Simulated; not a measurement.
# Ag2As4Ce2, PBE: a self-consistent calculation at fixed positions

Program: an electronic-structure code (development build), plane waves with its own PAW datasets. The cell is a slab in vacuum. It was generated, and needn't be a real material.

## Input

Lengths are in Å, energies in eV and positions fractional. Keys for the starting density, mixing and convergence are left out.

```yaml
crystal:
  lattice:
    - [4.125249, 0.0, 0.0]
    - [0.054108, -4.01778, 0.0]
    - [0.0, 0.0, 19.838394]
  atoms:
    - { symbol: Ag, position: [0.30437, 0.684579, 0.187788] }
    - { symbol: Ag, position: [0.698527, 0.257954, 0.191713] }
    - { symbol: As, position: [0.216531, 0.219316, 0.270425] }
    - { symbol: As, position: [0.763572, 0.683684, 0.096459] }
    - { symbol: Ce, position: [0.207346, 0.27223, 0.040593] }
    - { symbol: Ce, position: [0.767518, 0.695898, 0.322189] }
    - { symbol: As, position: [0.338332, 0.780786, 0.462241] }
    - { symbol: As, position: [0.680167, 0.251241, 0.452471] }
kpoints:
  mp_grid: { grid: [5, 5, 1], shift: [0.5, 0.5, 0.0] }
magnetization:
  spin_polarized: false
scf:
  occupations: { method: fermi_dirac }
  lower_state_search: "off"
hamiltonian:
  pseudopotentials: { kind: paw }
  xc: pbe
basis:
  ecutwfc: 420
```

## Result

- Free energy: -47758.3230 eV per cell, -5969.7904 eV per atom (its zero depends on the PAW datasets)
- Energy extrapolated to zero smearing: -47758.0005 eV per cell
- Valence electrons: 122
- k-points at the start of the run: 13
- Spin: not polarised

Electrons near each atom are the smooth valence density's integral over a sphere (radii in Å: Ag 1.40, As 1.40, Ce 1.40). The spheres may overlap, only waves up to 11 Å⁻¹ are summed, and the values aren't ionic charges.

| Atom | Electrons |
|---|---|
| Ag 1 | 18.38 |
| Ag 2 | 18.41 |
| As 3 | 14.31 |
| As 4 | 14.23 |
| Ce 5 | 9.36 |
| Ce 6 | 9.33 |
| As 7 | 13.92 |
| As 8 | 13.96 |

Long-wave Fourier components of the smooth valence density, as its integral over the cell times exp(-iG·r), in electrons:

| h k l | d, Å | Re | Im |
|---|---|---|---|
| 0 0 1 | 19.838 | 1.71 | -79.4 |
| 0 0 2 | 9.919 | -7.92 | -17.0 |
| 0 0 3 | 6.613 | -32.1 | -10.3 |
| 0 0 4 | 4.960 | 17.5 | 24.6 |
| 1 0 0 | 4.125 | -15.0 | 1.29 |
| 1 0 1 | 4.038 | 9.70 | 9.14 |
| 1 0 -1 | 4.038 | 8.51 | -6.55 |
| 0 1 0 | 4.018 | -10.3 | -2.48 |
| 0 0 5 | 3.968 | 0.89 | -26.1 |
| 0 1 1 | 3.938 | -12.2 | 9.68 |
| 0 1 -1 | 3.938 | -5.32 | -7.10 |
| 1 0 2 | 3.809 | 0.39 | 5.58 |
| 1 0 -2 | 3.809 | -7.21 | 4.80 |
| 0 1 2 | 3.724 | 9.23 | 16.7 |

This state isn't known to be the ground state.
